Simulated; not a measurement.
# Y3Te3Ga, a composed functional: a self-consistent calculation at fixed positions

Program: an electronic-structure code (development build), plane waves with its own PAW datasets. The cell is a known structure type with other elements put in, at an estimated volume. It was generated, and needn't be a real material.

## Input

Lengths are in Å, energies in eV and positions fractional. Keys for the starting density, mixing and convergence are left out.

```yaml
crystal:
  lattice:
    - [6.009564, 0.0, 0.0]
    - [0.0, 6.009564, 0.0]
    - [0.0, 0.0, 6.009564]
  atoms:
    - { symbol: "Y", position: [0.5, 0.5, 0.0] }
    - { symbol: "Y", position: [0.0, 0.5, 0.5] }
    - { symbol: "Y", position: [0.5, 0.0, 0.5] }
    - { symbol: Te, position: [0.5, 0.0, 0.0] }
    - { symbol: Te, position: [0.0, 0.5, 0.0] }
    - { symbol: Te, position: [0.0, 0.0, 0.5] }
    - { symbol: Ga, position: [0.5, 0.5, 0.5] }
kpoints:
  mp_grid: { grid: [3, 3, 3], shift: [0.5, 0.5, 0.5] }
magnetization:
  spin_polarized: false
scf:
  occupations: { method: gaussian, width: 0.0758 }
  lower_state_search: "off"
hamiltonian:
  pseudopotentials: { kind: paw }
  xc: { exchange: r2scan, correlation: pbe }
basis:
  ecutwfc: 500
```

## Result

- Free energy: -36359.0994 eV per cell, -5194.1571 eV per atom (its zero depends on the PAW datasets)
- Energy extrapolated to zero smearing: -36359.0865 eV per cell
- Valence electrons: 94
- k-points at the start of the run: 4
- Spin: not polarised

Electrons near each atom are the smooth valence density's integral over a sphere (radii in Å: Y 1.40, Te 1.40, Ga 1.40). The spheres may overlap, only waves up to 11 Å⁻¹ are summed, and the values aren't ionic charges.

| Atom | Electrons |
|---|---|
| Y 1 | 8.78 |
| Y 2 | 8.78 |
| Y 3 | 8.78 |
| Te 4 | 14.27 |
| Te 5 | 14.27 |
| Te 6 | 14.27 |
| Ga 7 | 12.10 |

Long-wave Fourier components of the smooth valence density, as its integral over the cell times exp(-iG·r), in electrons:

| h k l | d, Å | Re | Im |
|---|---|---|---|
| 0 0 1 | 6.010 | -6.49 | 0.00 |
| 0 1 0 | 6.010 | -6.49 | 0.00 |
| 1 0 0 | 6.010 | -6.49 | 0.00 |
| 0 1 1 | 4.249 | -8.36 | 0.00 |
| 0 1 -1 | 4.249 | -8.36 | 0.00 |
| 1 0 1 | 4.249 | -8.36 | 0.00 |
| 1 0 -1 | 4.249 | -8.36 | 0.00 |
| 1 1 0 | 4.249 | -8.36 | 0.00 |
| 1 -1 0 | 4.249 | -8.36 | 0.00 |
| 1 1 1 | 3.470 | -23.5 | 0.00 |
| 1 1 -1 | 3.470 | -23.5 | 0.00 |
| 1 -1 1 | 3.470 | -23.5 | 0.00 |
| 1 -1 -1 | 3.470 | -23.5 | 0.00 |
| 0 0 2 | 3.005 | 52.9 | 0.00 |

This state isn't known to be the ground state.
